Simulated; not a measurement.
# Ru3Na3O6, PBE: a self-consistent calculation at fixed positions

Program: an electronic-structure code (development build), plane waves with its own PAW datasets. The cell is a slab in vacuum. It was generated, and needn't be a real material.

## Input

Lengths are in Å, energies in eV and positions fractional. Keys for the starting density, mixing and convergence are left out.

```yaml
crystal:
  lattice:
    - [5.787228, 0.0, 0.0]
    - [-0.77768, 2.917465, 0.0]
    - [0.0, 0.0, 26.0713876]
  atoms:
    - { symbol: Ru, position: [0.469659, 0.672239, 0.39035266] }
    - { symbol: Ru, position: [0.381518, 0.172224, 0.48778488] }
    - { symbol: Ru, position: [0.305284, 0.635933, 0.58796407] }
    - { symbol: Na, position: [0.928492, 0.424924, 0.44157509] }
    - { symbol: Na, position: [0.86193, 0.882882, 0.5369694] }
    - { symbol: Na, position: [0.765626, 0.355595, 0.63825154] }
    - { symbol: O, position: [0.696775, 0.262479, 0.36174846] }
    - { symbol: O, position: [0.621301, 0.764243, 0.46573165] }
    - { symbol: O, position: [0.523826, 0.235232, 0.56196465] }
    - { symbol: O, position: [0.24151, 0.069127, 0.41588838] }
    - { symbol: O, position: [0.1772, 0.581723, 0.5149986] }
    - { symbol: O, position: [0.094804, 0.997056, 0.61791533] }
kpoints:
  mp_grid: { grid: [3, 6, 1], shift: [0.0, 0.5, 0.0] }
magnetization:
  spin_polarized: false
scf:
  occupations: { method: fermi_dirac }
hamiltonian:
  pseudopotentials: { kind: paw }
  xc: pbe
basis:
  ecutwfc: 420
```

## Result

- Free energy: -25494.2140 eV per cell, -2124.5178 eV per atom (its zero depends on the PAW datasets)
- Energy extrapolated to zero smearing: -25494.0014 eV per cell
- Valence electrons: 111
- k-points at the start of the run: 9
- Spin: not polarised

Electrons near each atom are the smooth valence density's integral over a sphere (radii in Å: Ru 1.40, Na 1.40, O 0.95). The spheres may overlap, only waves up to 11 Å⁻¹ are summed, and the values aren't ionic charges.

| Atom | Electrons |
|---|---|
| Ru 1 | 15.08 |
| Ru 2 | 15.59 |
| Ru 3 | 15.39 |
| Na 4 | 8.45 |
| Na 5 | 8.45 |
| Na 6 | 8.30 |
| O 7 | 5.48 |
| O 8 | 5.66 |
| O 9 | 5.70 |
| O 10 | 5.67 |
| O 11 | 5.73 |
| O 12 | 5.61 |

Long-wave Fourier components of the smooth valence density, as the integral over the cell of the density times exp(-iG·r), in electrons:

| h k l | d, Å | Re | Im |
|---|---|---|---|
| 0 0 1 | 26.071 | -95.2 | 0.64 |
| 0 0 2 | 13.036 | 56.0 | -0.69 |
| 0 0 3 | 8.691 | -13.0 | 0.02 |
| 0 0 4 | 6.518 | -15.0 | 0.95 |
| 1 0 0 | 5.592 | -18.6 | -10.7 |
| 1 0 1 | 5.468 | 18.4 | 20.9 |
| 1 0 -1 | 5.468 | 13.1 | 2.45 |
| 0 0 5 | 5.214 | 20.5 | -1.60 |
| 1 0 2 | 5.139 | -13.3 | -25.5 |
| 1 0 -2 | 5.139 | -3.96 | -0.14 |
| 1 0 3 | 4.703 | 6.26 | 18.9 |
| 1 0 -3 | 4.703 | -4.82 | 2.16 |
| 0 0 6 | 4.345 | -9.29 | 1.56 |
| 1 0 4 | 4.244 | -0.21 | -2.60 |

This state isn't known to be the ground state.
